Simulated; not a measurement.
# TbRuS6Ba2, a composed functional +U: a self-consistent calculation at fixed positions

Program: an electronic-structure code (development build), plane waves with its own PAW datasets. The cell is a known structure type with other elements put in, then strained and with its atoms displaced. It was generated, and needn't be a real material.

## Input

Lengths are in Å, energies in eV and positions fractional. Keys for the starting density, mixing and convergence are left out.

```yaml
crystal:
  lattice:
    - [-0.045088, 4.63684, 4.593713]
    - [4.570106, -0.007741, 4.556366]
    - [4.571582, 4.600968, -0.009217]
  atoms:
    - { symbol: Tb, position: [0.484803, 0.495516, 0.506411] }
    - { symbol: Ru, position: [0.018513, 0.982176, 0.014841] }
    - { symbol: S, position: [0.758616, 0.258478, 0.223229] }
    - { symbol: S, position: [0.238269, 0.774503, 0.241391] }
    - { symbol: S, position: [0.236805, 0.723411, 0.783677] }
    - { symbol: S, position: [0.781478, 0.245826, 0.748678] }
    - { symbol: S, position: [0.230219, 0.246919, 0.761525] }
    - { symbol: S, position: [0.76013, 0.753304, 0.252971] }
    - { symbol: Ba, position: [0.257165, 0.251324, 0.268735] }
    - { symbol: Ba, position: [0.741818, 0.715169, 0.774351] }
kpoints:
  mp_grid: { grid: [4, 4, 4], shift: [0.5, 0.0, 0.0] }
magnetization:
  spin_polarized: false
scf:
  occupations: { method: fermi_dirac }
hamiltonian:
  pseudopotentials: { kind: paw }
  xc:
    exchange: { pbe: { weight: 1.0, kappa: 0.676, mu: 0.1434 } }
    correlation: pbesol
  hubbard:
    projectors: all-electron-ortho-atomic
    sites: [{ species: Tb, l: f, u_eff: 6.82 }]
basis:
  ecutwfc: 420
```

## Result

- Free energy: -32789.6331 eV per cell, -3278.9633 eV per atom (its zero depends on the PAW datasets)
- Energy extrapolated to zero smearing: -32789.5001 eV per cell
- Valence electrons: 91
- k-points at the start of the run: 32
- Spin: not polarised

Electrons near each atom are the smooth valence density's integral over a sphere (radii in Å: Tb 1.40, Ru 1.40, S 1.32, Ba 1.40). The spheres may overlap, only waves up to 11 Å⁻¹ are summed, and the values aren't ionic charges.

| Atom | Electrons |
|---|---|
| Tb 1 | 17.59 |
| Ru 2 | 16.10 |
| S 3 | 5.61 |
| S 4 | 5.82 |
| S 5 | 5.63 |
| S 6 | 5.50 |
| S 7 | 5.71 |
| S 8 | 5.56 |
| Ba 9 | 7.40 |
| Ba 10 | 7.42 |

Eigenvalues of the Hubbard occupation matrices (for one spin):

- Tb 1 4f: 0.02 0.03 0.06 0.99 0.99 1.00 1.00

Long-wave Fourier components of the smooth valence density, as its integral over the cell times exp(-iG·r), in electrons:

| h k l | d, Å | Re | Im |
|---|---|---|---|
| 1 0 0 | 5.355 | -0.38 | -3.05 |
| 0 0 1 | 5.300 | -0.07 | -0.65 |
| 0 1 0 | 5.298 | -4.09 | 0.74 |
| 1 1 1 | 5.286 | 1.02 | -2.69 |
| 1 0 1 | 4.623 | 23.9 | -0.13 |
| 0 1 1 | 4.593 | 24.0 | -0.55 |
| 1 1 0 | 4.579 | 23.9 | -0.23 |
| 1 -1 0 | 3.274 | 24.2 | -1.90 |
| 2 1 1 | 3.263 | 24.1 | 1.06 |
| 1 0 -1 | 3.260 | 24.3 | 1.31 |
| 0 1 -1 | 3.244 | 23.5 | 5.57 |
| 1 1 2 | 3.243 | 24.0 | -2.84 |
| 1 2 1 | 3.227 | 23.8 | 0.64 |
| 2 0 1 | 2.798 | -2.66 | -4.52 |

This state isn't known to be the ground state.
